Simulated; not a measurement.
# Fe2O4H4, a composed functional: a self-consistent calculation at fixed positions

Program: an electronic-structure code (development build), plane waves with its own PAW datasets. The cell matches entry 9017381 of the Crystallography Open Database, at 0.990 times its volume per atom.

## Input

Lengths are in Å, energies in eV and positions fractional. Keys for the starting density, mixing and convergence are left out.

```yaml
crystal:
  lattice:
    - [1.53003414, 6.24473216, 0.0]
    - [1.53003414, -6.24473216, 0.0]
    - [0.0, 0.0, -3.86346079]
  atoms:
    - { symbol: Fe, position: [0.6863, 0.3137, 0.75] }
    - { symbol: Fe, position: [0.3137, 0.6863, 0.25] }
    - { symbol: O, position: [0.2842, 0.7158, 0.75] }
    - { symbol: O, position: [0.7158, 0.2842, 0.25] }
    - { symbol: O, position: [0.0724, 0.9276, 0.75] }
    - { symbol: O, position: [0.9276, 0.0724, 0.25] }
    - { symbol: H, position: [0.0143, 0.9857, 0.6337] }
    - { symbol: H, position: [0.9857, 0.0143, 0.1337] }
    - { symbol: H, position: [0.9857, 0.0143, 0.3663] }
    - { symbol: H, position: [0.0143, 0.9857, 0.8663] }
kpoints:
  mp_grid: { grid: [6, 6, 5], shift: [0.0, 0.0, 0.5] }
magnetization:
  spin_polarized: false
scf:
  occupations: { method: fermi_dirac }
  lower_state_search: "off"
hamiltonian:
  pseudopotentials: { kind: paw }
  xc:
    exchange: { pbe: { weight: 1.0, kappa: 1.195, mu: 0.2569 } }
    correlation: pbesol
basis:
  ecutwfc: 420
```

## Result

- Free energy: -11349.7742 eV per cell, -1134.9774 eV per atom (its zero depends on the PAW datasets)
- Energy extrapolated to zero smearing: -11349.7158 eV per cell
- Valence electrons: 60
- k-points at the start of the run: 39
- Spin: not polarised

Electrons near each atom are the smooth valence density's integral over a sphere (radii in Å: Fe 1.40, O 0.95, H 0.66). The spheres may overlap, only waves up to 11 Å⁻¹ are summed, and the values aren't ionic charges.

| Atom | Electrons |
|---|---|
| Fe 1 | 16.37 |
| Fe 2 | 16.37 |
| O 3 | 5.72 |
| O 4 | 5.72 |
| O 5 | 6.28 |
| O 6 | 6.28 |
| H 7 | 1.55 |
| H 8 | 1.55 |
| H 9 | 1.55 |
| H 10 | 1.55 |

Long-wave Fourier components of the smooth valence density, as its integral over the cell times exp(-iG·r), in electrons:

| h k l | d, Å | Re | Im |
|---|---|---|---|
| 1 -1 0 | 6.245 | -20.6 | 0.00 |
| 1 -1 1 | 3.285 | 20.9 | 0.00 |
| 1 -1 -1 | 3.285 | -20.9 | 0.00 |
| 2 -2 0 | 3.122 | 5.06 | 0.00 |
| 0 1 0 | 2.972 | -0.85 | 0.00 |
| 1 0 0 | 2.972 | -0.85 | 0.00 |
| 1 -2 0 | 2.466 | 26.9 | 0.00 |
| 2 -1 0 | 2.466 | 26.9 | 0.00 |
| 2 -2 1 | 2.428 | -6.19 | 0.00 |
| 2 -2 -1 | 2.428 | 6.19 | 0.00 |
| 0 1 1 | 2.356 | 7.53 | 0.00 |
| 0 1 -1 | 2.356 | -7.53 | 0.00 |
| 1 0 1 | 2.356 | -7.53 | 0.00 |
| 1 0 -1 | 2.356 | 7.53 | 0.00 |

This state isn't known to be the ground state.
